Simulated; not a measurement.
# Li8Ca4, a composed functional: a self-consistent calculation at fixed positions

Program: an electronic-structure code (development build), plane waves with its own PAW datasets. The cell is strained, with displaced atoms. It was generated, and needn't be a real material.

## Input

Lengths are in Å, energies in eV and positions fractional. Keys for the starting density, mixing and convergence are left out.

```yaml
crystal:
  lattice:
    - [6.189804, -0.072624, 0.063081]
    - [-3.157796, 5.35374, -0.0479]
    - [0.102844, -0.030798, 10.082534]
  atoms:
    - { symbol: Li, position: [0.133114, 0.3364, 0.235135] }
    - { symbol: Li, position: [0.845651, 0.185639, 0.788467] }
    - { symbol: Li, position: [0.636341, 0.834479, 0.228703] }
    - { symbol: Li, position: [0.855673, 0.652056, 0.770886] }
    - { symbol: Li, position: [0.149959, 0.804547, 0.2261] }
    - { symbol: Li, position: [0.353721, 0.17489, 0.731693] }
    - { symbol: Ca, position: [0.374396, 0.709899, 0.034513] }
    - { symbol: Ca, position: [0.649446, 0.313062, 0.546861] }
    - { symbol: Ca, position: [0.283576, 0.631249, 0.44777] }
    - { symbol: Ca, position: [0.62393, 0.270756, 0.946453] }
    - { symbol: Li, position: [0.989336, 0.926299, 0.962626] }
    - { symbol: Li, position: [0.983583, 0.034096, 0.501106] }
kpoints:
  mp_grid: { grid: [4, 4, 2], shift: [0.5, 0.5, 0.5] }
magnetization:
  spin_polarized: false
scf:
  occupations: { method: fermi_dirac }
  lower_state_search: "off"
hamiltonian:
  pseudopotentials: { kind: paw }
  xc: { exchange: r2scan, correlation: pbe }
basis:
  ecutwfc: 500
```

## Result

- Free energy: -8921.7355 eV per cell, -743.4780 eV per atom (its zero depends on the PAW datasets)
- Energy extrapolated to zero smearing: -8921.6050 eV per cell
- Valence electrons: 64
- k-points at the start of the run: 16
- Spin: not polarised

Electrons near each atom are the smooth valence density's integral over a sphere (radii in Å: Li 1.40, Ca 1.40). The spheres may overlap, only waves up to 11 Å⁻¹ are summed, and the values aren't ionic charges.

| Atom | Electrons |
|---|---|
| Li 1 | 2.57 |
| Li 2 | 2.66 |
| Li 3 | 2.62 |
| Li 4 | 2.61 |
| Li 5 | 2.59 |
| Li 6 | 2.67 |
| Ca 7 | 8.43 |
| Ca 8 | 8.37 |
| Ca 9 | 8.37 |
| Ca 10 | 8.46 |
| Li 11 | 2.58 |
| Li 12 | 2.48 |

Long-wave Fourier components of the smooth valence density, as its integral over the cell times exp(-iG·r), in electrons:

| h k l | d, Å | Re | Im |
|---|---|---|---|
| 0 0 1 | 10.081 | 1.90 | 1.42 |
| 1 -1 0 | 5.403 | -12.4 | 0.16 |
| 0 1 0 | 5.316 | -5.28 | -1.19 |
| 1 0 0 | 5.294 | -9.66 | -0.93 |
| 0 0 2 | 5.040 | 15.9 | 2.46 |
| 1 -1 1 | 4.804 | 11.7 | 0.47 |
| 1 -1 -1 | 4.722 | -13.0 | -0.47 |
| 1 0 1 | 4.715 | -14.4 | 0.63 |
| 0 1 -1 | 4.714 | -7.30 | 2.19 |
| 0 1 1 | 4.691 | 16.5 | 4.67 |
| 1 0 -1 | 4.659 | 6.99 | 2.48 |
| 1 -1 2 | 3.724 | -9.14 | -0.65 |
| 1 0 2 | 3.677 | -9.95 | 1.32 |
| 0 1 -2 | 3.668 | -5.44 | 0.56 |

This state isn't known to be the ground state.
